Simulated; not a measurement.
# La2Zn8, a composed functional: a self-consistent calculation at fixed positions

Program: an electronic-structure code (development build), plane waves with its own PAW datasets. The cell is strained, with displaced atoms. It was generated, and needn't be a real material.

## Input

Lengths are in Å, energies in eV and positions fractional. Keys for the starting density, mixing and convergence are left out.

```yaml
crystal:
  lattice:
    - [3.274385, 5.046171, 0.041118]
    - [3.35992, -5.098759, -0.089468]
    - [0.046688, -0.077525, -6.079668]
  atoms:
    - { symbol: La, position: [0.725638, 0.278234, 0.730025] }
    - { symbol: La, position: [0.256735, 0.728162, 0.261929] }
    - { symbol: Zn, position: [0.155858, 0.847203, 0.739968] }
    - { symbol: Zn, position: [0.843768, 0.14995, 0.23881] }
    - { symbol: Zn, position: [0.398942, 0.614821, 0.753455] }
    - { symbol: Zn, position: [0.609734, 0.386069, 0.247718] }
    - { symbol: Zn, position: [0.219558, 0.209038, 0.003868] }
    - { symbol: Zn, position: [0.786668, 0.786533, 0.50003] }
    - { symbol: Zn, position: [0.780602, 0.799697, 0.983214] }
    - { symbol: Zn, position: [0.205575, 0.204346, 0.491891] }
kpoints:
  mp_grid: { grid: [3, 3, 3], shift: [0.0, 0.5, 0.5] }
magnetization:
  spin_polarized: false
scf:
  occupations: { method: fermi_dirac, width: 0.0233 }
  lower_state_search: "off"
hamiltonian:
  pseudopotentials: { kind: paw }
  xc: { exchange: rpbe, correlation: pbe }
basis:
  ecutwfc: 420
```

## Result

- Free energy: -39118.0860 eV per cell, -3911.8086 eV per atom (its zero depends on the PAW datasets)
- Energy extrapolated to zero smearing: -39118.0784 eV per cell
- Valence electrons: 118
- k-points at the start of the run: 14
- Spin: not polarised

Electrons near each atom are the smooth valence density's integral over a sphere (radii in Å: La 1.40, Zn 1.40). The spheres may overlap, only waves up to 11 Å⁻¹ are summed, and the values aren't ionic charges.

| Atom | Electrons |
|---|---|
| La 1 | 8.16 |
| La 2 | 8.14 |
| Zn 3 | 11.45 |
| Zn 4 | 11.45 |
| Zn 5 | 11.29 |
| Zn 6 | 11.28 |
| Zn 7 | 11.23 |
| Zn 8 | 11.29 |
| Zn 9 | 11.24 |
| Zn 10 | 11.27 |

Long-wave Fourier components of the smooth valence density, as its integral over the cell times exp(-iG·r), in electrons:

| h k l | d, Å | Re | Im |
|---|---|---|---|
| 0 0 1 | 6.078 | -1.27 | 0.29 |
| 0 1 0 | 5.593 | 5.31 | 0.19 |
| 1 0 0 | 5.511 | 2.97 | 0.52 |
| 1 -1 0 | 5.071 | 23.8 | -0.67 |
| 0 1 1 | 4.170 | -18.0 | -1.31 |
| 1 0 -1 | 4.086 | -15.8 | 1.53 |
| 1 0 1 | 4.079 | 13.2 | -0.40 |
| 0 1 -1 | 4.062 | 19.0 | -0.84 |
| 1 -1 -1 | 3.943 | -0.88 | 1.18 |
| 1 -1 1 | 3.846 | 2.85 | 2.87 |
| 1 1 0 | 3.317 | 13.5 | -0.41 |
| 0 0 2 | 3.039 | -7.79 | -0.29 |
| 1 -2 0 | 3.032 | 5.96 | 0.59 |
| 2 -1 0 | 2.993 | -0.25 | 0.19 |

This state isn't known to be the ground state.
